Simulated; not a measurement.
# Rb2Li2Cr2O8, r2SCAN: a self-consistent calculation at fixed positions

Program: an electronic-structure code (development build), plane waves with its own PAW datasets. The cell is disordered. It was generated, and needn't be a real material.

## Input

Lengths are in Å, energies in eV and positions fractional. Keys for the starting density, mixing and convergence are left out.

```yaml
crystal:
  lattice:
    - [5.800122, -0.064609, 0.542484]
    - [1.357436, 6.45364, -0.205801]
    - [1.525704, -0.597171, 6.595305]
  atoms:
    - { symbol: Rb, position: [0.631055, 0.311356, 0.947927] }
    - { symbol: Rb, position: [0.507866, 0.816751, 0.708321] }
    - { symbol: Li, position: [0.045988, 0.594378, 0.735493] }
    - { symbol: Li, position: [0.031547, 0.492169, 0.110261] }
    - { symbol: Cr, position: [0.655515, 0.345655, 0.432468] }
    - { symbol: Cr, position: [0.167295, 0.286845, 0.404635] }
    - { symbol: O, position: [0.853233, 0.810427, 0.297965] }
    - { symbol: O, position: [0.53169, 0.040094, 0.358374] }
    - { symbol: O, position: [0.13888, 0.063371, 0.126808] }
    - { symbol: O, position: [0.155438, 0.192626, 0.732288] }
    - { symbol: O, position: [0.337169, 0.598736, 0.387035] }
    - { symbol: O, position: [0.931378, 0.035622, 0.420197] }
    - { symbol: O, position: [0.119, 0.848748, 0.531542] }
    - { symbol: O, position: [0.667968, 0.906082, 0.083419] }
kpoints:
  mp_grid: { grid: [4, 3, 3], shift: [0.5, 0.0, 0.5] }
magnetization:
  spin_polarized: false
scf:
  occupations: { method: fermi_dirac }
  lower_state_search: "off"
hamiltonian:
  pseudopotentials: { kind: paw }
  xc: r2scan
basis:
  ecutwfc: 500
```

## Result

- Free energy: -18250.7737 eV per cell, -1303.6267 eV per atom (its zero depends on the PAW datasets)
- Energy extrapolated to zero smearing: -18250.5176 eV per cell
- Valence electrons: 100
- k-points at the start of the run: 18
- Spin: not polarised

Electrons near each atom are the smooth valence density's integral over a sphere (radii in Å: Rb 1.40, Li 1.40, Cr 1.40, O 0.95). The spheres may overlap, only waves up to 11 Å⁻¹ are summed, and the values aren't ionic charges.

| Atom | Electrons |
|---|---|
| Rb 1 | 7.48 |
| Rb 2 | 7.48 |
| Li 3 | 2.43 |
| Li 4 | 2.43 |
| Cr 5 | 12.75 |
| Cr 6 | 12.75 |
| O 7 | 5.26 |
| O 8 | 5.31 |
| O 9 | 5.27 |
| O 10 | 5.36 |
| O 11 | 5.37 |
| O 12 | 5.30 |
| O 13 | 5.29 |
| O 14 | 5.27 |

Long-wave Fourier components of the smooth valence density, as the integral over the cell of the density times exp(-iG·r), in electrons:

| h k l | d, Å | Re | Im |
|---|---|---|---|
| 0 1 0 | 6.413 | 9.69 | -15.2 |
| 0 0 1 | 6.387 | -26.9 | -18.3 |
| 1 0 0 | 5.388 | 0.53 | -1.15 |
| 1 0 1 | 5.033 | 0.74 | 4.28 |
| 0 1 -1 | 4.879 | 8.77 | 9.27 |
| 1 1 0 | 4.676 | 1.33 | -1.04 |
| 0 1 1 | 4.239 | -2.06 | 3.00 |
| 1 1 1 | 4.167 | 1.83 | -0.76 |
| 1 -1 1 | 3.780 | -1.97 | -7.52 |
| 1 -1 0 | 3.732 | 8.09 | 2.70 |
| 1 0 -1 | 3.570 | -7.18 | 10.0 |
| 1 1 -1 | 3.473 | -17.7 | -1.79 |
| 1 0 2 | 3.270 | -5.44 | -0.42 |
| 0 2 0 | 3.207 | -9.98 | 15.4 |

This state isn't known to be the ground state. Spin polarisation was switched off, and a magnetic state may lie much lower.
